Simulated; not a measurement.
# Cs2Pd4F10, a composed functional: a self-consistent calculation at fixed positions

Program: an electronic-structure code (development build), plane waves with its own PAW datasets. The cell is strained, with displaced atoms. It was generated, and needn't be a real material.

## Input

Lengths are in Å, energies in eV and positions fractional. Keys for the starting density, mixing and convergence are left out.

```yaml
crystal:
  lattice:
    - [-3.300344, 4.019381, 5.471843]
    - [6.54425, -0.011032, -0.026002]
    - [3.28696, 4.038449, -5.493897]
  atoms:
    - { symbol: Cs, position: [0.642298, 0.386759, 0.868371] }
    - { symbol: Cs, position: [0.36067, 0.625548, 0.141872] }
    - { symbol: Pd, position: [0.972371, 0.959986, 0.989556] }
    - { symbol: Pd, position: [0.512015, 0.011155, 0.499875] }
    - { symbol: Pd, position: [0.996418, 0.025025, 0.484042] }
    - { symbol: Pd, position: [0.96304, 0.481004, 0.463662] }
    - { symbol: F, position: [0.326623, 0.083145, 0.171913] }
    - { symbol: F, position: [0.656446, 0.907899, 0.843089] }
    - { symbol: F, position: [0.047623, 0.38484, 0.809859] }
    - { symbol: F, position: [0.721098, 0.89871, 0.451381] }
    - { symbol: F, position: [0.960822, 0.15381, 0.175241] }
    - { symbol: F, position: [0.323089, 0.607865, 0.54604] }
    - { symbol: F, position: [0.932197, 0.597918, 0.214487] }
    - { symbol: F, position: [0.29206, 0.149155, 0.545555] }
    - { symbol: F, position: [0.027807, 0.886163, 0.797506] }
    - { symbol: F, position: [0.678444, 0.386092, 0.438732] }
kpoints:
  mp_grid: { grid: [3, 3, 3], shift: [0.5, 0.5, 0.0] }
magnetization:
  spin_polarized: false
scf:
  occupations: { method: fermi_dirac }
  lower_state_search: "off"
hamiltonian:
  pseudopotentials: { kind: paw }
  xc: { exchange: { b88: 0.68, slater: 0.32 }, correlation: vwn5 }
basis:
  ecutwfc: 420
```

## Result

- Free energy: -47378.7083 eV per cell, -2961.1693 eV per atom (its zero depends on the PAW datasets)
- Energy extrapolated to zero smearing: -47378.5180 eV per cell
- Valence electrons: 160
- k-points at the start of the run: 14
- Spin: not polarised

Electrons near each atom are the smooth valence density's integral over a sphere (radii in Å: Cs 1.40, Pd 1.40, F 0.96). The spheres may overlap, only waves up to 11 Å⁻¹ are summed, and the values aren't ionic charges.

| Atom | Electrons |
|---|---|
| Cs 1 | 6.70 |
| Cs 2 | 6.70 |
| Pd 3 | 17.04 |
| Pd 4 | 16.85 |
| Pd 5 | 17.67 |
| Pd 6 | 18.08 |
| F 7 | 6.62 |
| F 8 | 6.66 |
| F 9 | 6.62 |
| F 10 | 6.77 |
| F 11 | 6.65 |
| F 12 | 6.62 |
| F 13 | 6.94 |
| F 14 | 6.70 |
| F 15 | 6.71 |
| F 16 | 6.72 |

Long-wave Fourier components of the smooth valence density, as its integral over the cell times exp(-iG·r), in electrons:

| h k l | d, Å | Re | Im |
|---|---|---|---|
| 0 0 1 | 6.505 | -32.4 | -5.30 |
| 1 0 0 | 6.471 | 32.7 | 8.97 |
| 1 -1 -1 | 5.636 | 30.1 | -6.44 |
| 0 1 0 | 5.596 | 29.9 | -4.18 |
| 1 0 -1 | 5.470 | 10.4 | 2.02 |
| 1 -1 0 | 5.088 | 2.71 | 1.87 |
| 0 1 1 | 5.071 | -1.75 | 12.9 |
| 1 0 1 | 4.029 | 8.55 | -4.20 |
| 1 -1 -2 | 3.737 | 3.31 | 5.97 |
| 2 -1 -1 | 3.731 | -2.92 | 2.86 |
| 0 1 -1 | 3.720 | 4.28 | 3.99 |
| 1 1 0 | 3.701 | -3.27 | -0.40 |
| 1 0 -2 | 3.329 | 28.1 | -3.06 |
| 2 0 -1 | 3.315 | -26.6 | -1.37 |

This state isn't known to be the ground state.
